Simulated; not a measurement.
# GeH4, PBE: a self-consistent calculation at fixed positions

Program: an electronic-structure code (development build), plane waves with its own PAW datasets. The system is an isolated atom, molecule or cluster in a periodic box.

## Input

Lengths are in Å, energies in eV and positions fractional. Keys for the starting density, mixing and convergence are left out.

```yaml
crystal:
  lattice:
    - [9.785189, 0.0, 0.0]
    - [0.0, 10.077496, 0.0]
    - [0.0, 0.0, 9.804378]
  atoms:
    - { symbol: Ge, position: [0.466800381, 0.506892992, 0.465140581] }
    - { symbol: H, position: [0.613697177, 0.474276564, 0.42898106] }
    - { symbol: H, position: [0.419535243, 0.624902242, 0.385546764] }
    - { symbol: H, position: [0.386302823, 0.375097758, 0.414536174] }
    - { symbol: H, position: [0.449687959, 0.528005636, 0.614453236] }
kpoints:
  mp_grid: { grid: [1, 1, 1], shift: [0.0, 0.0, 0.0] }
magnetization:
  spin_polarized: false
scf:
  occupations: { method: fermi_dirac }
  lower_state_search: "off"
hamiltonian:
  pseudopotentials: { kind: paw }
  xc: pbe
basis:
  ecutwfc: 420
```

## Result

- Free energy: -4357.8131 eV per cell, -871.5626 eV per atom (its zero depends on the PAW datasets)
- Energy extrapolated to zero smearing: -4357.8131 eV per cell
- Valence electrons: 18
- k-points at the start of the run: 1
- Spin: not polarised

Electrons near each atom are the smooth valence density's integral over a sphere (radii in Å: Ge 1.40, H 0.66). The spheres may overlap, only waves up to 11 Å⁻¹ are summed, and the values aren't ionic charges.

| Atom | Electrons |
|---|---|
| Ge 1 | 13.60 |
| H 2 | 0.70 |
| H 3 | 0.71 |
| H 4 | 0.65 |
| H 5 | 0.71 |

Long-wave Fourier components of the smooth valence density, as its integral over the cell times exp(-iG·r), in electrons:

| h k l | d, Å | Re | Im |
|---|---|---|---|
| 0 1 0 | 10.078 | -16.7 | 0.56 |
| 0 0 1 | 9.804 | -16.2 | -3.84 |
| 1 0 0 | 9.785 | -16.3 | -3.54 |
| 0 1 1 | 7.027 | 15.2 | 2.93 |
| 0 1 -1 | 7.027 | 15.1 | -3.80 |
| 1 1 0 | 7.020 | 15.3 | 2.44 |
| 1 -1 0 | 7.020 | 15.0 | 3.74 |
| 1 0 1 | 6.926 | 14.0 | 6.48 |
| 1 0 -1 | 6.926 | 15.5 | -0.23 |
| 1 1 1 | 5.708 | -13.5 | -5.24 |
| 1 1 -1 | 5.708 | -14.4 | 0.75 |
| 1 -1 1 | 5.708 | -13.1 | -6.23 |
| 1 -1 -1 | 5.708 | -14.4 | -0.32 |
| 0 2 0 | 5.039 | 13.6 | -1.03 |

This state isn't known to be the ground state.
